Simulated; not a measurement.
# In, r2SCAN: a self-consistent calculation at fixed positions

Program: an electronic-structure code (development build), plane waves with its own PAW datasets. The system is an isolated atom, molecule or cluster in a periodic box.

## Input

Lengths are in Å, energies in eV and positions fractional. Keys for the starting density, mixing and convergence are left out.

```yaml
crystal:
  lattice:
    - [11.501441, 0.0, 0.0]
    - [0.0, 10.620503, 0.0]
    - [0.0, 0.0, 10.319068]
  atoms:
    - { symbol: In, position: [0.60242, 0.041287, 0.200385] }
kpoints:
  mp_grid: { grid: [1, 1, 1], shift: [0.0, 0.0, 0.0] }
magnetization:
  spin_polarized: false
scf:
  occupations: { method: fermi_dirac, width: 0.129 }
  lower_state_search: "off"
hamiltonian:
  pseudopotentials: { kind: paw }
  xc: r2scan
basis:
  ecutwfc: 500
```

## Result

- Free energy: -5609.2660 eV per cell, -5609.2660 eV per atom (its zero depends on the PAW datasets)
- Energy extrapolated to zero smearing: -5609.0917 eV per cell
- Valence electrons: 13
- k-points at the start of the run: 1
- Spin: not polarised

Electrons near each atom are the smooth valence density's integral over a sphere (radii in Å: In 1.40). The spheres may overlap, only waves up to 11 Å⁻¹ are summed, and the values aren't ionic charges.

| Atom | Electrons |
|---|---|
| In 1 | 11.23 |

Long-wave Fourier components of the smooth valence density, as its integral over the cell times exp(-iG·r), in electrons:

| h k l | d, Å | Re | Im |
|---|---|---|---|
| 1 0 0 | 11.501 | -9.89 | 7.42 |
| 0 1 0 | 10.620 | 11.9 | -3.15 |
| 0 0 1 | 10.319 | 3.75 | -11.6 |
| 1 1 0 | 7.803 | -7.25 | 9.20 |
| 1 -1 0 | 7.803 | -10.9 | 4.39 |
| 1 0 1 | 7.681 | 3.80 | 11.0 |
| 1 0 -1 | 7.681 | -9.53 | -6.74 |
| 0 1 1 | 7.401 | 0.61 | -11.6 |
| 0 1 -1 | 7.401 | 6.27 | 9.75 |
| 1 1 1 | 6.224 | 6.19 | 9.21 |
| 1 1 -1 | 6.224 | -10.4 | -3.87 |
| 1 -1 1 | 6.224 | 0.80 | 11.1 |
| 1 -1 -1 | 6.224 | -7.11 | -8.52 |
| 2 0 0 | 5.751 | 3.03 | -10.4 |

This state isn't known to be the ground state.
